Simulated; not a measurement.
# Ti4As6Br2, r2SCAN: a self-consistent calculation at fixed positions

Program: an electronic-structure code (development build), plane waves with its own PAW datasets. The cell is a known structure type with other elements put in, at an estimated volume. It was generated, and needn't be a real material.

## Input

Lengths are in Å, energies in eV and positions fractional. Keys for the starting density, mixing and convergence are left out.

```yaml
crystal:
  lattice:
    - [3.999532, 4.541105, 0.0]
    - [3.999532, -4.541105, 0.0]
    - [1.510825, 0.0, -7.56095]
  atoms:
    - { symbol: Ti, position: [0.153, 0.847, 0.0], spin: 1.0 }
    - { symbol: Ti, position: [0.847, 0.153, 0.5], spin: 1.0 }
    - { symbol: Ti, position: [0.644, 0.36, 0.914], spin: -1.0 }
    - { symbol: Ti, position: [0.36, 0.644, 0.414], spin: 1.0 }
    - { symbol: As, position: [0.168, 0.074, 0.683] }
    - { symbol: As, position: [0.074, 0.168, 0.183] }
    - { symbol: As, position: [0.032, 0.452, 0.961] }
    - { symbol: As, position: [0.452, 0.032, 0.461] }
    - { symbol: As, position: [0.417, 0.323, 0.243] }
    - { symbol: As, position: [0.323, 0.417, 0.743] }
    - { symbol: Br, position: [0.623, 0.883, 0.96] }
    - { symbol: Br, position: [0.883, 0.623, 0.46] }
kpoints:
  mp_grid: { grid: [3, 3, 3], shift: [0.5, 0.5, 0.5] }
magnetization:
  spin_polarized: true
scf:
  occupations: { method: fermi_dirac }
hamiltonian:
  pseudopotentials: { kind: paw }
  xc: r2scan
total_charge: -2
basis:
  ecutwfc: 500
```

## Result

- Free energy: -44773.3977 eV per cell, -3731.1165 eV per atom (its zero depends on the PAW datasets)
- Energy extrapolated to zero smearing: -44773.3012 eV per cell
- Valence electrons: 154
- k-points at the start of the run: 14
- Spin: collinear
- Total spin moment of the cell: about 4.1 μB

Electrons near each atom are the smooth valence density's integral over a sphere (radii in Å: Ti 1.40, As 1.40, Br 1.40). The spheres may overlap, only waves up to 11 Å⁻¹ are summed, and the values aren't ionic charges. The spin moments are the program's own, from other spheres that don't overlap.

| Atom | Electrons | Spin moment, μB |
|---|---|---|
| Ti 1 | 10.89 | 1.43 |
| Ti 2 | 10.89 | 1.34 |
| Ti 3 | 10.95 | -1.44 |
| Ti 4 | 10.94 | 1.47 |
| As 5 | 14.50 | 0.00 |
| As 6 | 14.50 | -0.03 |
| As 7 | 14.61 | 0.01 |
| As 8 | 14.61 | -0.01 |
| As 9 | 14.52 | 0.03 |
| As 10 | 14.52 | 0.01 |
| Br 11 | 6.16 | 0.01 |
| Br 12 | 6.16 | 0.01 |

Long-wave Fourier components of the smooth valence density, as its integral over the cell times exp(-iG·r), in electrons:

| h k l | d, Å | Re | Im |
|---|---|---|---|
| 0 1 0 | 5.936 | 0.37 | -35.1 |
| 1 0 0 | 5.936 | 0.38 | -35.1 |
| 0 1 1 | 5.047 | -20.8 | -5.86 |
| 1 0 1 | 5.047 | 20.8 | 5.85 |
| 1 -1 0 | 4.541 | 8.29 | -0.01 |
| 0 1 -1 | 4.365 | -16.5 | 4.01 |
| 1 0 -1 | 4.365 | 16.5 | -4.00 |
| 1 1 0 | 3.922 | 3.26 | -2.44 |
| 1 -1 1 | 3.893 | 2.87 | -7.45 |
| 1 -1 -1 | 3.893 | -2.90 | -7.48 |
| 0 0 2 | 3.780 | 14.2 | 10.6 |
| 0 1 2 | 3.427 | -3.06 | 5.56 |
| 1 0 2 | 3.427 | -3.07 | 5.54 |
| 1 1 2 | 3.035 | -12.8 | -8.43 |

A later search on this cell and these settings reached a state 2.5 meV per atom lower, so the state above isn't the ground state.
